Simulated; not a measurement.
# Ho2Cu2Sn4, PBE: a self-consistent calculation at fixed positions

Program: an electronic-structure code (development build), plane waves with its own PAW datasets. The cell is a known structure type with other elements put in, then strained and with its atoms displaced. It was generated, and needn't be a real material.

## Input

Lengths are in Å, energies in eV and positions fractional. Keys for the starting density, mixing and convergence are left out.

```yaml
crystal:
  lattice:
    - [4.112553, -0.005767, 0.083263]
    - [-0.005767, 4.207864, 0.014208]
    - [0.211041, 0.036013, 10.384864]
  atoms:
    - { symbol: Ho, position: [0.267346, 0.21121, 0.237104] }
    - { symbol: Ho, position: [0.770787, 0.713737, 0.748413] }
    - { symbol: Cu, position: [0.733744, 0.29186, 0.502009] }
    - { symbol: Cu, position: [0.245739, 0.742007, 0.510792] }
    - { symbol: Sn, position: [0.729488, 0.250741, 0.986549] }
    - { symbol: Sn, position: [0.280847, 0.769391, 0.003362] }
    - { symbol: Sn, position: [0.735942, 0.768686, 0.337368] }
    - { symbol: Sn, position: [0.260169, 0.261485, 0.654755] }
kpoints:
  mp_grid: { grid: [5, 4, 2], shift: [0.5, 0.0, 0.5] }
magnetization:
  spin_polarized: false
scf:
  occupations: { method: fermi_dirac }
  lower_state_search: "off"
hamiltonian:
  pseudopotentials: { kind: paw }
  xc: pbe
basis:
  ecutwfc: 420
```

## Result

- Free energy: -59983.1966 eV per cell, -7497.8996 eV per atom (its zero depends on the PAW datasets)
- Energy extrapolated to zero smearing: -59982.5070 eV per cell
- Valence electrons: 136
- k-points at the start of the run: 20
- Spin: not polarised

Electrons near each atom are the smooth valence density's integral over a sphere (radii in Å: Ho 1.40, Cu 1.40, Sn 1.40). The spheres may overlap, only waves up to 11 Å⁻¹ are summed, and the values aren't ionic charges.

| Atom | Electrons |
|---|---|
| Ho 1 | 18.98 |
| Ho 2 | 19.00 |
| Cu 3 | 18.59 |
| Cu 4 | 18.58 |
| Sn 5 | 12.36 |
| Sn 6 | 12.35 |
| Sn 7 | 12.40 |
| Sn 8 | 12.52 |

Long-wave Fourier components of the smooth valence density, as its integral over the cell times exp(-iG·r), in electrons:

| h k l | d, Å | Re | Im |
|---|---|---|---|
| 0 0 1 | 10.378 | -23.5 | 2.04 |
| 0 0 2 | 5.189 | 12.4 | -5.02 |
| 0 1 0 | 4.208 | -3.17 | 0.49 |
| 1 0 0 | 4.110 | -5.72 | -0.03 |
| 0 1 1 | 3.909 | -7.59 | -10.7 |
| 0 1 -1 | 3.890 | 20.2 | 7.64 |
| 1 0 1 | 3.876 | -16.1 | 3.05 |
| 1 0 -1 | 3.769 | 13.4 | -4.78 |
| 0 0 3 | 3.459 | 2.27 | 6.34 |
| 1 0 2 | 3.287 | -25.2 | -0.99 |
| 0 1 2 | 3.279 | -18.4 | 0.58 |
| 0 1 -2 | 3.257 | 10.1 | -1.74 |
| 1 0 -2 | 3.160 | 17.2 | -0.78 |
| 1 -1 0 | 2.945 | -2.97 | -13.0 |

This state isn't known to be the ground state.
